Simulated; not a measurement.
# O2Eu2Cl2, PBE: a self-consistent calculation at fixed positions

Program: an electronic-structure code (development build), plane waves with its own PAW datasets. The cell matches entry 1542170 of the Crystallography Open Database, at 0.988 times its volume per atom.

## Input

Lengths are in Å, energies in eV and positions fractional. Keys for the starting density, mixing and convergence are left out.

```yaml
crystal:
  lattice:
    - [3.94847, 0.0, 0.0]
    - [0.0, 3.94847, 0.0]
    - [0.0, 0.0, 6.667761]
  atoms:
    - { symbol: O, position: [0.0, 0.0, 0.0] }
    - { symbol: O, position: [0.5, 0.5, 0.0] }
    - { symbol: Eu, position: [0.0, 0.5, 0.17] }
    - { symbol: Eu, position: [0.5, 0.0, 0.83] }
    - { symbol: Cl, position: [0.0, 0.5, 0.63] }
    - { symbol: Cl, position: [0.5, 0.0, 0.37] }
kpoints:
  mp_grid: { grid: [5, 5, 3], shift: [0.0, 0.0, 0.0] }
magnetization:
  spin_polarized: false
scf:
  occupations: { method: fermi_dirac }
  lower_state_search: "off"
hamiltonian:
  pseudopotentials: { kind: paw }
  xc: pbe
basis:
  ecutwfc: 420
```

## Result

- Free energy: -20825.7847 eV per cell, -3470.9641 eV per atom (its zero depends on the PAW datasets)
- Energy extrapolated to zero smearing: -20825.0467 eV per cell
- Valence electrons: 60
- k-points at the start of the run: 12
- Spin: not polarised

Electrons near each atom are the smooth valence density's integral over a sphere (radii in Å: O 0.95, Eu 1.40, Cl 1.28). The spheres may overlap, only waves up to 11 Å⁻¹ are summed, and the values aren't ionic charges.

| Atom | Electrons |
|---|---|
| O 1 | 5.71 |
| O 2 | 5.71 |
| Eu 3 | 14.82 |
| Eu 4 | 14.82 |
| Cl 5 | 6.25 |
| Cl 6 | 6.25 |

Long-wave Fourier components of the smooth valence density, as its integral over the cell times exp(-iG·r), in electrons:

| h k l | d, Å | Re | Im |
|---|---|---|---|
| 0 0 1 | 6.668 | 17.2 | 0.00 |
| 0 1 1 | 3.397 | 0.00 | 12.6 |
| 0 1 -1 | 3.397 | 0.00 | -12.6 |
| 1 0 1 | 3.397 | 0.00 | -12.6 |
| 1 0 -1 | 3.397 | 0.00 | 12.6 |
| 0 0 2 | 3.334 | -2.03 | 0.00 |
| 1 1 0 | 2.792 | -15.6 | 0.00 |
| 1 -1 0 | 2.792 | -15.6 | 0.00 |
| 1 1 1 | 2.575 | 3.91 | 0.00 |
| 1 1 -1 | 2.575 | 3.91 | 0.00 |
| 1 -1 1 | 2.575 | 3.91 | 0.00 |
| 1 -1 -1 | 2.575 | 3.91 | 0.00 |
| 0 1 2 | 2.547 | 0.00 | 19.2 |
| 0 1 -2 | 2.547 | 0.00 | -19.2 |

This state isn't known to be the ground state.
